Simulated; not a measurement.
# Ge4N4O2, PBE: a self-consistent calculation at fixed positions

Program: an electronic-structure code (development build), plane waves with its own PAW datasets. The cell is strained, with displaced atoms. It was generated, and needn't be a real material.

## Input

Lengths are in Å, energies in eV and positions fractional. Keys for the starting density, mixing and convergence are left out.

```yaml
crystal:
  lattice:
    - [4.532207, 2.788505, -0.000109]
    - [4.531791, -2.78783, -0.001785]
    - [0.001039, -0.001494, -4.974421]
  atoms:
    - { symbol: Ge, position: [0.305344, 0.02571, 0.590879] }
    - { symbol: Ge, position: [0.685733, 0.980398, 0.102195] }
    - { symbol: Ge, position: [0.990529, 0.682414, 0.593618] }
    - { symbol: Ge, position: [0.018649, 0.318207, 0.101153] }
    - { symbol: "N", position: [0.324299, 0.068751, 0.253256] }
    - { symbol: "N", position: [0.662536, 0.944676, 0.749261] }
    - { symbol: "N", position: [0.940796, 0.660268, 0.257901] }
    - { symbol: "N", position: [0.049244, 0.33984, 0.749214] }
    - { symbol: O, position: [0.287549, 0.717193, 0.771387] }
    - { symbol: O, position: [0.701943, 0.284821, 0.268587] }
kpoints:
  mp_grid: { grid: [4, 4, 4], shift: [0.5, 0.5, 0.5] }
magnetization:
  spin_polarized: false
scf:
  occupations: { method: fermi_dirac }
  lower_state_search: "off"
hamiltonian:
  pseudopotentials: { kind: paw }
  xc: pbe
basis:
  ecutwfc: 420
```

## Result

- Free energy: -19848.6821 eV per cell, -1984.8682 eV per atom (its zero depends on the PAW datasets)
- Energy extrapolated to zero smearing: -19848.6821 eV per cell
- Valence electrons: 88
- k-points at the start of the run: 32
- Spin: not polarised

Electrons near each atom are the smooth valence density's integral over a sphere (radii in Å: Ge 1.40, N 1.02, O 0.95). The spheres may overlap, only waves up to 11 Å⁻¹ are summed, and the values aren't ionic charges.

| Atom | Electrons |
|---|---|
| Ge 1 | 14.46 |
| Ge 2 | 14.34 |
| Ge 3 | 14.47 |
| Ge 4 | 14.47 |
| N 5 | 5.32 |
| N 6 | 5.14 |
| N 7 | 5.30 |
| N 8 | 5.23 |
| O 9 | 5.62 |
| O 10 | 5.63 |

Long-wave Fourier components of the smooth valence density, as the integral over the cell of the density times exp(-iG·r), in electrons:

| h k l | d, Å | Re | Im |
|---|---|---|---|
| 0 0 1 | 4.974 | -1.06 | -1.10 |
| 1 0 0 | 4.750 | 15.5 | -0.88 |
| 0 1 0 | 4.749 | 14.3 | -0.76 |
| 1 1 0 | 4.532 | -25.2 | 0.32 |
| 0 1 1 | 3.436 | -15.0 | -11.9 |
| 1 0 -1 | 3.436 | -15.4 | 12.5 |
| 1 0 1 | 3.435 | 14.0 | 13.1 |
| 0 1 -1 | 3.434 | 14.4 | -11.4 |
| 1 1 1 | 3.351 | 0.50 | 0.95 |
| 1 1 -1 | 3.349 | -0.30 | -1.13 |
| 1 -1 0 | 2.788 | -20.1 | -0.50 |
| 2 1 0 | 2.657 | -30.9 | -0.33 |
| 1 2 0 | 2.656 | -29.4 | 0.64 |
| 0 0 2 | 2.487 | -7.74 | -29.9 |

This state isn't known to be the ground state.
